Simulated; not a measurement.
# Na4Sn4Mg4, LDA: a self-consistent calculation at fixed positions

Program: an electronic-structure code (development build), plane waves with its own PAW datasets. The cell is a known structure type with other elements put in, then strained and with its atoms displaced. It was generated, and needn't be a real material.

## Input

Lengths are in Å, energies in eV and positions fractional. Keys for the starting density, mixing and convergence are left out.

```yaml
crystal:
  lattice:
    - [7.519765, -0.247759, -0.08728]
    - [-0.148679, 4.54786, -0.041995]
    - [-0.094464, -0.075741, 8.229425]
  atoms:
    - { symbol: Na, position: [0.97699, 0.208216, 0.69765] }
    - { symbol: Na, position: [0.502955, 0.778265, 0.19095] }
    - { symbol: Na, position: [0.490431, 0.210257, 0.777207] }
    - { symbol: Na, position: [0.966199, 0.821216, 0.289315] }
    - { symbol: Sn, position: [0.256126, 0.193646, 0.414323] }
    - { symbol: Sn, position: [0.216826, 0.773022, 0.910877] }
    - { symbol: Sn, position: [0.792298, 0.195327, 0.087378] }
    - { symbol: Sn, position: [0.744898, 0.801864, 0.585901] }
    - { symbol: Mg, position: [0.125088, 0.17707, 0.065568] }
    - { symbol: Mg, position: [0.32793, 0.730298, 0.523987] }
    - { symbol: Mg, position: [0.635185, 0.250558, 0.410353] }
    - { symbol: Mg, position: [0.812675, 0.705543, 0.934003] }
kpoints:
  mp_grid: { grid: [3, 4, 3], shift: [0.0, 0.0, 0.5] }
magnetization:
  spin_polarized: false
scf:
  occupations: { method: gaussian, width: 0.0633 }
  lower_state_search: "off"
hamiltonian:
  pseudopotentials: { kind: paw }
  xc: lda
basis:
  ecutwfc: 420
```

## Result

- Free energy: -36990.1002 eV per cell, -3082.5084 eV per atom (its zero depends on the PAW datasets)
- Energy extrapolated to zero smearing: -36990.0918 eV per cell
- Valence electrons: 132
- k-points at the start of the run: 19
- Spin: not polarised

Electrons near each atom are the smooth valence density's integral over a sphere (radii in Å: Na 1.40, Sn 1.40, Mg 1.40). The spheres may overlap, only waves up to 11 Å⁻¹ are summed, and the values aren't ionic charges.

| Atom | Electrons |
|---|---|
| Na 1 | 8.42 |
| Na 2 | 8.37 |
| Na 3 | 8.32 |
| Na 4 | 8.47 |
| Sn 5 | 12.52 |
| Sn 6 | 12.38 |
| Sn 7 | 12.56 |
| Sn 8 | 12.39 |
| Mg 9 | 9.28 |
| Mg 10 | 9.16 |
| Mg 11 | 9.03 |
| Mg 12 | 9.10 |

Long-wave Fourier components of the smooth valence density, as its integral over the cell times exp(-iG·r), in electrons:

| h k l | d, Å | Re | Im |
|---|---|---|---|
| 0 0 1 | 8.227 | -0.52 | -3.20 |
| 1 0 0 | 7.506 | 4.46 | 3.25 |
| 1 0 -1 | 5.612 | 14.4 | 2.45 |
| 1 0 1 | 5.480 | 14.4 | 3.52 |
| 0 1 0 | 4.540 | 21.4 | 0.63 |
| 0 0 2 | 4.113 | 16.0 | 1.43 |
| 0 1 -1 | 4.008 | 4.50 | 6.03 |
| 1 -1 0 | 4.003 | 5.15 | 0.40 |
| 0 1 1 | 3.942 | -4.41 | -2.54 |
| 1 1 0 | 3.776 | 4.69 | -2.76 |
| 2 0 0 | 3.753 | -19.6 | 3.29 |
| 1 0 -2 | 3.644 | -15.1 | -0.20 |
| 1 -1 1 | 3.606 | -6.20 | -2.25 |
| 1 -1 -1 | 3.593 | -9.84 | 3.02 |

This state isn't known to be the ground state.
